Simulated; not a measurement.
# Se4Nd2Ag2, PBE: a self-consistent calculation at fixed positions

Program: an electronic-structure code (development build), plane waves with its own PAW datasets. The cell is a known structure type with other elements put in, then strained and with its atoms displaced. It was generated, and needn't be a real material.

## Input

Lengths are in Å, energies in eV and positions fractional. Keys for the starting density, mixing and convergence are left out.

```yaml
crystal:
  lattice:
    - [-0.079128, 8.154651, 0.173413]
    - [7.948048, -0.079128, -0.041358]
    - [3.966602, 3.902994, -6.304977]
  atoms:
    - { symbol: Se, position: [0.781158, 0.797615, 0.468425] }
    - { symbol: Se, position: [0.509011, 0.036054, 0.961091] }
    - { symbol: Nd, position: [0.961981, 0.989063, 0.032331] }
    - { symbol: Nd, position: [0.714187, 0.271866, 0.508159] }
    - { symbol: Ag, position: [0.554108, 0.570499, 0.910104] }
    - { symbol: Ag, position: [0.295349, 0.762668, 0.450107] }
    - { symbol: Se, position: [0.222657, 0.247438, 0.498567] }
    - { symbol: Se, position: [0.969132, 0.507344, 0.05272] }
kpoints:
  mp_grid: { grid: [3, 3, 3], shift: [0.5, 0.0, 0.5] }
magnetization:
  spin_polarized: false
scf:
  occupations: { method: fermi_dirac }
  lower_state_search: "off"
hamiltonian:
  pseudopotentials: { kind: paw }
  xc: pbe
basis:
  ecutwfc: 420
```

## Result

- Free energy: -51716.7591 eV per cell, -6464.5949 eV per atom (its zero depends on the PAW datasets)
- Energy extrapolated to zero smearing: -51716.0458 eV per cell
- Valence electrons: 130
- k-points at the start of the run: 14
- Spin: not polarised

Electrons near each atom are the smooth valence density's integral over a sphere (radii in Å: Se 1.40, Nd 1.40, Ag 1.40). The spheres may overlap, only waves up to 11 Å⁻¹ are summed, and the values aren't ionic charges.

| Atom | Electrons |
|---|---|
| Se 1 | 14.88 |
| Se 2 | 14.82 |
| Nd 3 | 11.35 |
| Nd 4 | 11.35 |
| Ag 5 | 17.69 |
| Ag 6 | 17.67 |
| Se 7 | 14.70 |
| Se 8 | 14.81 |

Long-wave Fourier components of the smooth valence density, as its integral over the cell times exp(-iG·r), in electrons:

| h k l | d, Å | Re | Im |
|---|---|---|---|
| 1 0 0 | 6.999 | -7.43 | 6.70 |
| 0 1 1 | 6.771 | -0.58 | -3.33 |
| 1 0 1 | 6.735 | -6.52 | -2.38 |
| 0 1 0 | 6.713 | -0.24 | 10.8 |
| 0 0 1 | 6.367 | -3.02 | -2.09 |
| 1 -1 0 | 5.745 | 1.14 | 0.98 |
| 1 1 1 | 5.635 | -1.09 | -0.21 |
| 1 -1 -1 | 4.345 | -6.59 | -14.4 |
| 1 1 0 | 4.267 | -7.40 | -7.14 |
| 1 -1 1 | 4.189 | -5.85 | 3.35 |
| 1 1 2 | 4.173 | -3.15 | 10.5 |
| 2 0 1 | 4.074 | 96.2 | 4.69 |
| 0 2 1 | 3.973 | 94.0 | -18.1 |
| 1 0 -1 | 3.831 | 0.84 | 30.1 |

This state isn't known to be the ground state.
